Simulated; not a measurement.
# Sr2MgCl2O6, revPBE: a self-consistent calculation at fixed positions

Program: an electronic-structure code (development build), plane waves with its own PAW datasets. The cell is a known structure type with other elements put in, at an estimated volume. It was generated, and needn't be a real material.

## Input

Lengths are in Å, energies in eV and positions fractional. Keys for the starting density, mixing and convergence are left out.

```yaml
crystal:
  lattice:
    - [5.588519, 0.0, 0.0]
    - [-2.794259, 4.839802, 0.0]
    - [-2.794259, 1.613264, 6.184088]
  atoms:
    - { symbol: Sr, position: [0.196, 0.804, 0.588] }
    - { symbol: Sr, position: [0.804, 0.196, 0.412] }
    - { symbol: Mg, position: [0.0, 0.0, 0.0] }
    - { symbol: Cl, position: [0.41, 0.59, 0.23] }
    - { symbol: Cl, position: [0.59, 0.41, 0.77] }
    - { symbol: O, position: [0.703, 0.682, 0.23] }
    - { symbol: O, position: [0.318, 0.791, 0.23] }
    - { symbol: O, position: [0.209, 0.297, 0.23] }
    - { symbol: O, position: [0.297, 0.318, 0.77] }
    - { symbol: O, position: [0.682, 0.209, 0.77] }
    - { symbol: O, position: [0.791, 0.703, 0.77] }
kpoints:
  mp_grid: { grid: [4, 4, 3], shift: [0.0, 0.0, 0.0] }
magnetization:
  spin_polarized: false
scf:
  occupations: { method: fermi_dirac }
  lower_state_search: "off"
hamiltonian:
  pseudopotentials: { kind: paw }
  xc: revpbe
basis:
  ecutwfc: 420
```

## Result

- Free energy: -14584.7132 eV per cell, -1325.8830 eV per atom (its zero depends on the PAW datasets)
- Energy extrapolated to zero smearing: -14584.6983 eV per cell
- Valence electrons: 80
- k-points at the start of the run: 26
- Spin: not polarised

Electrons near each atom are the smooth valence density's integral over a sphere (radii in Å: Sr 1.40, Mg 1.40, Cl 1.28, O 0.95). The spheres may overlap, only waves up to 11 Å⁻¹ are summed, and the values aren't ionic charges.

| Atom | Electrons |
|---|---|
| Sr 1 | 8.01 |
| Sr 2 | 8.01 |
| Mg 3 | 8.87 |
| Cl 4 | 9.92 |
| Cl 5 | 9.92 |
| O 6 | 6.02 |
| O 7 | 6.02 |
| O 8 | 6.02 |
| O 9 | 6.02 |
| O 10 | 6.02 |
| O 11 | 6.02 |

Long-wave Fourier components of the smooth valence density, as its integral over the cell times exp(-iG·r), in electrons:

| h k l | d, Å | Re | Im |
|---|---|---|---|
| 0 0 1 | 6.184 | 1.22 | 0.00 |
| 0 1 0 | 4.683 | -0.66 | 0.00 |
| 1 0 0 | 4.683 | -0.66 | 0.00 |
| 1 -1 -1 | 4.683 | -0.66 | 0.00 |
| 0 1 1 | 4.291 | 11.3 | 0.00 |
| 1 0 -1 | 4.291 | 11.3 | 0.00 |
| 1 -1 0 | 4.291 | 11.3 | 0.00 |
| 1 -1 -2 | 3.349 | -4.42 | 0.00 |
| 0 1 -1 | 3.349 | -4.42 | 0.00 |
| 1 0 1 | 3.349 | -4.42 | 0.00 |
| 0 0 2 | 3.092 | -21.1 | 0.00 |
| 0 1 2 | 2.945 | 27.5 | 0.00 |
| 1 0 -2 | 2.945 | 27.5 | 0.00 |
| 1 -1 1 | 2.945 | 27.5 | 0.00 |

This state isn't known to be the ground state.
